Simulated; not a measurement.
# O, r2SCAN: a self-consistent calculation at fixed positions

Program: an electronic-structure code (development build), plane waves with its own PAW datasets. The system is an isolated atom, molecule or cluster in a periodic box.

## Input

Lengths are in Å, energies in eV and positions fractional. Keys for the starting density, mixing and convergence are left out.

```yaml
crystal:
  lattice:
    - [9.074705, 0.0, 0.0]
    - [0.0, 8.786312, 0.0]
    - [0.0, 0.0, 9.73464]
  atoms:
    - { symbol: O, position: [0.919209, 0.394446, 0.509289] }
kpoints:
  mp_grid: { grid: [1, 1, 1], shift: [0.0, 0.0, 0.0] }
magnetization:
  spin_polarized: false
scf:
  occupations: { method: fermi_dirac }
  lower_state_search: "off"
hamiltonian:
  pseudopotentials: { kind: paw }
  xc: r2scan
basis:
  ecutwfc: 500
```

## Result

- Free energy: -560.6442 eV per cell, -560.6442 eV per atom (its zero depends on the PAW datasets)
- Energy extrapolated to zero smearing: -560.4532 eV per cell
- Valence electrons: 6
- k-points at the start of the run: 1
- Spin: not polarised

Electrons near each atom are the smooth valence density's integral over a sphere (radii in Å: O 0.95). The spheres may overlap, only waves up to 11 Å⁻¹ are summed, and the values aren't ionic charges.

| Atom | Electrons |
|---|---|
| O 1 | 5.02 |

Long-wave Fourier components of the smooth valence density, as its integral over the cell times exp(-iG·r), in electrons:

| h k l | d, Å | Re | Im |
|---|---|---|---|
| 0 0 1 | 9.735 | -5.77 | 0.34 |
| 1 0 0 | 9.075 | 5.03 | 2.80 |
| 0 1 0 | 8.786 | -4.52 | -3.53 |
| 1 0 1 | 6.638 | -5.00 | -2.41 |
| 1 0 -1 | 6.638 | -4.68 | -2.97 |
| 0 1 1 | 6.522 | 4.55 | 3.14 |
| 0 1 -1 | 6.522 | 4.15 | 3.65 |
| 1 1 0 | 6.312 | -2.14 | -5.07 |
| 1 -1 0 | 6.312 | -5.43 | 0.85 |
| 1 1 1 | 5.296 | 2.35 | 4.76 |
| 1 1 -1 | 5.296 | 1.78 | 5.00 |
| 1 -1 1 | 5.296 | 5.19 | -1.13 |
| 1 -1 -1 | 5.296 | 5.28 | -0.52 |
| 0 0 2 | 4.867 | 5.16 | -0.60 |

This state isn't known to be the ground state.
